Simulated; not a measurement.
# H3SCs, a composed functional: a self-consistent calculation at fixed positions

Program: an electronic-structure code (development build), plane waves with its own PAW datasets. The cell is a known structure type with other elements put in, then strained and with its atoms displaced. It was generated, and needn't be a real material.

## Input

Lengths are in Å, energies in eV and positions fractional. Keys for the starting density, mixing and convergence are left out.

```yaml
crystal:
  lattice:
    - [4.236115, 0.024167, -0.049837]
    - [0.024167, 4.286148, 0.062447]
    - [-0.049837, 0.062447, 4.354327]
  atoms:
    - { symbol: H, position: [0.061872, 0.487208, 0.507271] }
    - { symbol: H, position: [0.48367, 0.002021, 0.441534] }
    - { symbol: H, position: [0.510221, 0.53241, 0.004447] }
    - { symbol: S, position: [0.521328, 0.517397, 0.51983] }
    - { symbol: Cs, position: [0.047475, 0.041705, 0.985549] }
kpoints:
  mp_grid: { grid: [4, 4, 4], shift: [0.5, 0.0, 0.0] }
magnetization:
  spin_polarized: false
scf:
  occupations: { method: fermi_dirac }
  lower_state_search: "off"
hamiltonian:
  pseudopotentials: { kind: paw }
  xc: { exchange: { rpw86: 0.79, b88: 0.21 }, correlation: pbe }
basis:
  ecutwfc: 420
```

## Result

- Free energy: -6679.1998 eV per cell, -1335.8400 eV per atom (its zero depends on the PAW datasets)
- Energy extrapolated to zero smearing: -6679.1754 eV per cell
- Valence electrons: 18
- k-points at the start of the run: 32
- Spin: not polarised

Electrons near each atom are the smooth valence density's integral over a sphere (radii in Å: H 0.66, S 1.32, Cs 1.40). The spheres may overlap, only waves up to 11 Å⁻¹ are summed, and the values aren't ionic charges.

| Atom | Electrons |
|---|---|
| H 1 | 0.57 |
| H 2 | 0.53 |
| H 3 | 0.53 |
| S 4 | 4.99 |
| Cs 5 | 6.70 |

Long-wave Fourier components of the smooth valence density, as its integral over the cell times exp(-iG·r), in electrons:

| h k l | d, Å | Re | Im |
|---|---|---|---|
| 0 0 1 | 4.352 | 0.27 | 0.68 |
| 0 1 0 | 4.285 | 0.05 | -0.79 |
| 1 0 0 | 4.235 | 0.07 | -1.27 |
| 0 1 1 | 3.099 | 5.19 | -1.21 |
| 1 0 -1 | 3.071 | 4.82 | -1.15 |
| 1 1 0 | 3.030 | 4.37 | -2.27 |
| 0 1 -1 | 3.010 | 4.81 | -0.55 |
| 1 0 1 | 3.000 | 4.64 | -0.62 |
| 1 -1 0 | 2.994 | 4.84 | 0.13 |
| 1 -1 -1 | 2.510 | 1.80 | -0.67 |
| 1 1 1 | 2.491 | 1.66 | -0.35 |
| 1 1 -1 | 2.482 | 1.42 | -1.32 |
| 1 -1 1 | 2.425 | 1.65 | 0.36 |
| 0 0 2 | 2.176 | 3.37 | 0.13 |

This state isn't known to be the ground state.
